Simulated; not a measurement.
# AlP2O8, r2SCAN: a self-consistent calculation at fixed positions

Program: an electronic-structure code (development build), plane waves with its own PAW datasets. The cell is a crystal's, with a point defect. It was generated, and needn't be a real material.

## Input

Lengths are in Å, energies in eV and positions fractional. Keys for the starting density, mixing and convergence are left out.

```yaml
crystal:
  lattice:
    - [5.164501, -0.032707, -0.072411]
    - [-2.574614, 4.508214, 0.064825]
    - [-0.11829, 0.054829, 8.438707]
  atoms:
    - { symbol: Al, position: [0.361514, 0.642652, 0.059007] }
    - { symbol: P, position: [0.316757, 0.704483, 0.442365] }
    - { symbol: P, position: [0.692562, 0.31397, 0.942565] }
    - { symbol: O, position: [0.334194, 0.665829, 0.261374] }
    - { symbol: O, position: [0.659619, 0.327894, 0.76595] }
    - { symbol: O, position: [0.535691, 0.981319, 0.976528] }
    - { symbol: O, position: [0.46351, 0.03067, 0.478614] }
    - { symbol: O, position: [0.000139, 0.43306, 0.988372] }
    - { symbol: O, position: [0.999204, 0.560781, 0.486666] }
    - { symbol: O, position: [0.540527, 0.441459, 0.018892] }
    - { symbol: O, position: [0.457638, 0.559096, 0.519111] }
kpoints:
  mp_grid: { grid: [4, 4, 2], shift: [0.5, 0.0, 0.0] }
magnetization:
  spin_polarized: false
scf:
  occupations: { method: cold, width: 0.2844 }
  lower_state_search: "off"
hamiltonian:
  pseudopotentials: { kind: paw }
  xc: r2scan
basis:
  ecutwfc: 500
```

## Result

- Free energy: -6604.5117 eV per cell, -600.4102 eV per atom (its zero depends on the PAW datasets)
- Energy extrapolated to zero smearing: -6604.4973 eV per cell
- Valence electrons: 61
- k-points at the start of the run: 16
- Spin: not polarised

Electrons near each atom are the smooth valence density's integral over a sphere (radii in Å: Al 1.40, P 1.39, O 0.95). The spheres may overlap, only waves up to 11 Å⁻¹ are summed, and the values aren't ionic charges.

| Atom | Electrons |
|---|---|
| Al 1 | 4.78 |
| P 2 | 10.79 |
| P 3 | 11.27 |
| O 4 | 5.96 |
| O 5 | 5.74 |
| O 6 | 6.05 |
| O 7 | 5.69 |
| O 8 | 6.14 |
| O 9 | 5.72 |
| O 10 | 6.12 |
| O 11 | 5.82 |

Long-wave Fourier components of the smooth valence density, as its integral over the cell times exp(-iG·r), in electrons:

| h k l | d, Å | Re | Im |
|---|---|---|---|
| 0 0 1 | 8.436 | 2.20 | -0.73 |
| 0 1 0 | 4.492 | -17.1 | 0.29 |
| 1 -1 0 | 4.485 | -20.6 | 0.87 |
| 1 0 0 | 4.468 | -18.5 | -0.97 |
| 0 0 2 | 4.218 | 24.8 | 6.47 |
| 1 -1 -1 | 4.011 | -9.20 | -1.21 |
| 0 1 1 | 3.986 | 9.73 | -9.91 |
| 1 0 -1 | 3.978 | 10.0 | 9.04 |
| 0 1 -1 | 3.944 | -11.1 | -10.9 |
| 1 0 1 | 3.919 | -11.1 | 9.03 |
| 1 -1 1 | 3.910 | 8.40 | -0.93 |
| 1 -1 -2 | 3.121 | -7.36 | 7.84 |
| 1 0 -2 | 3.095 | -4.05 | 0.33 |
| 0 1 2 | 3.094 | -4.03 | 1.70 |

This state isn't known to be the ground state.
